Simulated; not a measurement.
# SeSr, HSE06 with spin-orbit coupling: a self-consistent calculation at fixed positions

Program: an electronic-structure code (development build), plane waves with its own PAW datasets. The cell is a crystal's, with a point defect. It was generated, and needn't be a real material.

## Input

Lengths are in Å, energies in eV and positions fractional. Keys for the starting density, mixing and convergence are left out.

```yaml
crystal:
  lattice:
    - [0.007007, 3.19508, 3.205065]
    - [3.173864, 0.011148, 3.200924]
    - [3.170809, 3.187884, 0.014203]
  atoms:
    - { symbol: Se, position: [0.947896, 0.057549, 0.984171] }
    - { symbol: Sr, position: [0.397145, 0.549833, 0.569189] }
kpoints:
  mp_grid: { grid: [3, 3, 3], shift: [0, 0, 0] }
magnetization:
  noncollinear: true
  spin_orbit: true
scf:
  occupations: { method: cold, width: 0.0172 }
hamiltonian:
  pseudopotentials: { kind: paw_fr }
  xc: hse06
basis:
  ecutwfc: 420
```

## Result

The hybrid ran on the mesh above. Its free energy and density were then corrected to a 5×5×5 mesh, by adding the change that a PBE run showed between the two meshes.

- Free energy: -9019.9786 eV per cell, -4509.9893 eV per atom (its zero depends on the PAW datasets)
- Valence electrons: 26
- k-points at the start of the run: 14
- Spin: spinor wavefunctions, with every site's spin moment under 0.01 μB

Electrons near each atom are the smooth valence density's integral over a sphere (radii in Å: Se 1.40, Sr 1.40). The spheres may overlap, only waves up to 11 Å⁻¹ are summed, and the values aren't ionic charges.

| Atom | Electrons |
|---|---|
| Se 1 | 15.11 |
| Sr 2 | 7.99 |

Long-wave Fourier components of the smooth valence density, as its integral over the cell times exp(-iG·r), in electrons:

| h k l | d, Å | Re | Im |
|---|---|---|---|
| 1 1 1 | 3.688 | 6.69 | 1.39 |
| 1 0 0 | 3.678 | 7.18 | 0.54 |
| 0 1 0 | 3.671 | 6.16 | -2.63 |
| 0 0 1 | 3.667 | 7.14 | 3.64 |
| 1 1 0 | 3.196 | 16.1 | 1.22 |
| 1 0 1 | 3.186 | 15.2 | 5.77 |
| 0 1 1 | 3.169 | 14.6 | -6.27 |
| 2 1 1 | 2.263 | 10.6 | 4.90 |
| 1 2 1 | 2.254 | 11.0 | -3.74 |
| 0 1 -1 | 2.250 | 10.7 | -3.49 |
| 1 1 2 | 2.248 | 11.1 | -0.11 |
| 1 0 -1 | 2.247 | 9.82 | 4.59 |
| 1 -1 0 | 2.245 | 8.38 | 7.92 |
| 2 2 1 | 1.930 | 5.32 | -0.25 |

This state isn't known to be the ground state.
